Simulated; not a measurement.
# Ho2O2Cl2, PBE with spin-orbit coupling: a self-consistent calculation at fixed positions

Program: an electronic-structure code (development build), plane waves with its own PAW datasets. The cell is strained, with displaced atoms. It was generated, and needn't be a real material.

## Input

Lengths are in Å, energies in eV and positions fractional. Keys for the starting density, mixing and convergence are left out.

```yaml
crystal:
  lattice:
    - [3.987337, 0.117612, -0.03772]
    - [0.117612, 3.855358, 0.049187]
    - [-0.063968, 0.083414, 6.485681]
  atoms:
    - { symbol: Ho, position: [0.039075, 0.475116, 0.167892], spin: 4, spin_axis: [-0.85628, -0.49154, 0.15862] }
    - { symbol: Ho, position: [0.549007, 0.999064, 0.83398], spin: 4, spin_axis: [-0.85628, -0.49154, 0.15862] }
    - { symbol: O, position: [0.998989, 0.966893, 0.02657] }
    - { symbol: O, position: [0.511598, 0.512964, 0.987333] }
    - { symbol: Cl, position: [0.994297, 0.528296, 0.628635] }
    - { symbol: Cl, position: [0.505151, 0.000841, 0.375451] }
kpoints:
  mp_grid: { grid: [5, 5, 3], shift: [0.5, 0.0, 0.5] }
magnetization:
  noncollinear: true
  spin_orbit: true
scf:
  occupations: { method: fermi_dirac }
hamiltonian:
  pseudopotentials: { kind: paw_fr }
  xc: pbe
basis:
  ecutwfc: 420
```

## Result

- Free energy: -25970.5522 eV per cell, -4328.4254 eV per atom (its zero depends on the PAW datasets)
- Energy extrapolated to zero smearing: -25970.5399 eV per cell
- Valence electrons: 68
- k-points at the start of the run: 75
- Spin: spinor wavefunctions
- Total spin moment of the cell: about (0.4, -7.3, 1.8) μB

Electrons near each atom are the smooth valence density's integral over a sphere (radii in Å: Ho 1.40, O 0.95, Cl 1.28). The spheres may overlap, only waves up to 11 Å⁻¹ are summed, and the values aren't ionic charges. The spin moments are the program's own, under a smooth weight round each atom that overlaps its neighbours', so an atom can show some of a neighbour's spin and they needn't add up to the total.

| Atom | Electrons | Spin moment (x, y, z), μB |
|---|---|---|
| Ho 1 | 18.99 | 0.17, -3.45, 0.92 |
| Ho 2 | 18.97 | 0.25, -3.47, 0.77 |
| O 3 | 5.79 | 0.01, -0.22, 0.06 |
| O 4 | 5.77 | 0.01, -0.20, 0.05 |
| Cl 5 | 6.27 | 0.00, -0.01, 0.00 |
| Cl 6 | 6.28 | 0.00, -0.01, 0.00 |

Long-wave Fourier components of the smooth valence density, as its integral over the cell times exp(-iG·r), in electrons:

| h k l | d, Å | Re | Im |
|---|---|---|---|
| 0 0 1 | 6.483 | 21.4 | -0.51 |
| 1 0 0 | 3.981 | 0.27 | 1.69 |
| 0 1 0 | 3.849 | 0.17 | -0.05 |
| 1 0 -1 | 3.424 | 6.99 | 20.2 |
| 1 0 1 | 3.362 | -6.87 | -18.8 |
| 0 1 1 | 3.349 | -2.49 | 17.7 |
| 0 1 -1 | 3.272 | 2.37 | -17.8 |
| 0 0 2 | 3.241 | -5.11 | -0.64 |
| 1 1 0 | 2.855 | -23.2 | 5.87 |
| 1 -1 0 | 2.688 | -20.7 | 7.32 |
| 1 1 1 | 2.617 | -2.01 | 2.37 |
| 1 1 -1 | 2.608 | 2.39 | 2.12 |
| 1 0 -2 | 2.539 | 4.98 | 27.1 |
| 0 1 2 | 2.513 | -0.86 | 25.5 |

This state isn't known to be the ground state. An open f shell has many self-consistent states, and a run often ends in a higher one.
